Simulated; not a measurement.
# S5In2Au2, B3LYP: a self-consistent calculation at fixed positions

Program: an electronic-structure code (development build), plane waves with its own PAW datasets. The cell is a crystal's, with a point defect. It was generated, and needn't be a real material.

## Input

Lengths are in Å, energies in eV and positions fractional. Keys for the starting density, mixing and convergence are left out.

```yaml
crystal:
  lattice:
    - [3.911236, -0.085715, -0.009879]
    - [-2.029849, 3.459863, 0.014438]
    - [-2.019937, 1.225798, 15.893157]
  atoms:
    - { symbol: S, position: [0.606297, 0.442016, 0.812474] }
    - { symbol: S, position: [0.439573, 0.552557, 0.408767] }
    - { symbol: S, position: [0.720728, 0.247185, 0.226593] }
    - { symbol: S, position: [0.967897, 0.035644, 0.018025] }
    - { symbol: S, position: [0.882047, 0.116708, 0.6107] }
    - { symbol: In, position: [0.114994, 0.881835, 0.330314] }
    - { symbol: Au, position: [0.986722, 0.12063, 0.77089] }
    - { symbol: In, position: [0.615913, 0.282108, 0.070721] }
    - { symbol: Au, position: [0.550944, 0.543322, 0.568379] }
kpoints:
  mp_grid: { grid: [3, 3, 1], shift: [0, 0, 0] }
magnetization:
  spin_polarized: false
scf:
  occupations: { method: cold, width: 0.0354 }
hamiltonian:
  pseudopotentials: { kind: paw }
  xc: b3lyp
basis:
  ecutwfc: 420
```

## Result

The hybrid ran on the mesh above. Its free energy and density were then corrected to a 5×5×2 mesh, by adding the change that a BLYP run showed between the two meshes.

- Free energy: -42086.0878 eV per cell, -4676.2320 eV per atom (its zero depends on the PAW datasets)
- Valence electrons: 94
- k-points at the start of the run: 5
- Spin: not polarised

Electrons near each atom are the smooth valence density's integral over a sphere (radii in Å: S 1.32, In 1.40, Au 1.40). The spheres may overlap, only waves up to 11 Å⁻¹ are summed, and the values aren't ionic charges.

| Atom | Electrons |
|---|---|
| S 1 | 5.58 |
| S 2 | 5.39 |
| S 3 | 5.33 |
| S 4 | 5.50 |
| S 5 | 5.66 |
| In 6 | 11.36 |
| Au 7 | 18.08 |
| In 8 | 11.64 |
| Au 9 | 18.11 |

Long-wave Fourier components of the smooth valence density, as its integral over the cell times exp(-iG·r), in electrons:

| h k l | d, Å | Re | Im |
|---|---|---|---|
| 0 0 1 | 15.885 | -9.72 | 9.27 |
| 0 0 2 | 7.942 | -5.00 | -7.23 |
| 0 0 3 | 5.295 | 3.27 | -8.47 |
| 0 0 4 | 3.971 | 4.80 | -40.0 |
| 1 -1 -1 | 3.450 | 4.40 | -23.0 |
| 1 -1 0 | 3.418 | 22.5 | -3.12 |
| 0 1 0 | 3.405 | 0.94 | -14.0 |
| 0 1 1 | 3.382 | 19.2 | -15.8 |
| 1 -1 -2 | 3.327 | 1.15 | -4.35 |
| 1 0 0 | 3.322 | 0.14 | 11.6 |
| 1 0 -1 | 3.299 | 12.5 | -0.55 |
| 0 1 -1 | 3.278 | 2.27 | -14.4 |
| 1 -1 1 | 3.243 | -31.1 | 12.9 |
| 0 1 2 | 3.220 | -25.6 | 15.9 |

This state isn't known to be the ground state.
